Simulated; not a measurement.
# Te4Sn, PBE: a self-consistent calculation at fixed positions

Program: an electronic-structure code (development build), plane waves with its own PAW datasets. The system is an isolated atom, molecule or cluster in a periodic box.

## Input

Lengths are in Å, energies in eV and positions fractional. Keys for the starting density, mixing and convergence are left out.

```yaml
crystal:
  lattice:
    - [12.201915, 0.0, 0.0]
    - [0.0, 13.038363, 0.0]
    - [0.0, 0.0, 13.200175]
  atoms:
    - { symbol: Te, position: [0.361036307, 0.45325216, 0.333733038] }
    - { symbol: Te, position: [0.56403106, 0.662125199, 0.502799371] }
    - { symbol: Te, position: [0.638963693, 0.337874801, 0.469675268] }
    - { symbol: Te, position: [0.386962556, 0.448693434, 0.666266962] }
    - { symbol: Sn, position: [0.486616167, 0.471372788, 0.494462806] }
kpoints:
  mp_grid: { grid: [1, 1, 1], shift: [0.0, 0.0, 0.0] }
magnetization:
  spin_polarized: false
scf:
  occupations: { method: gaussian, width: 0.0182 }
  lower_state_search: "off"
hamiltonian:
  pseudopotentials: { kind: paw }
  xc: pbe
total_charge: 1
basis:
  ecutwfc: 420
```

## Result

- Free energy: -33933.9183 eV per cell, -6786.7837 eV per atom (its zero depends on the PAW datasets)
- Energy extrapolated to zero smearing: -33933.9087 eV per cell
- Valence electrons: 77
- k-points at the start of the run: 1
- Spin: not polarised

Electrons near each atom are the smooth valence density's integral over a sphere (radii in Å: Te 1.40, Sn 1.40). The spheres may overlap, only waves up to 11 Å⁻¹ are summed, and the values aren't ionic charges.

| Atom | Electrons |
|---|---|
| Te 1 | 13.92 |
| Te 2 | 13.90 |
| Te 3 | 13.96 |
| Te 4 | 13.94 |
| Sn 5 | 12.51 |

Long-wave Fourier components of the smooth valence density, as its integral over the cell times exp(-iG·r), in electrons:

| h k l | d, Å | Re | Im |
|---|---|---|---|
| 0 0 1 | 13.200 | -59.1 | -3.09 |
| 0 1 0 | 13.038 | -58.3 | -11.6 |
| 1 0 0 | 12.202 | -58.4 | -5.07 |
| 0 1 1 | 9.276 | 40.0 | 8.51 |
| 0 1 -1 | 9.276 | 44.7 | 4.73 |
| 1 0 1 | 8.960 | 46.6 | -4.64 |
| 1 0 -1 | 8.960 | 45.5 | -5.73 |
| 1 1 0 | 8.909 | 42.6 | 17.1 |
| 1 -1 0 | 8.909 | 46.1 | 6.81 |
| 1 1 1 | 7.385 | -33.1 | -5.56 |
| 1 1 -1 | 7.385 | -36.1 | -2.40 |
| 1 -1 1 | 7.385 | -33.0 | 1.34 |
| 1 -1 -1 | 7.385 | -31.7 | -2.04 |
| 0 0 2 | 6.600 | 25.3 | 5.51 |

This state isn't known to be the ground state.
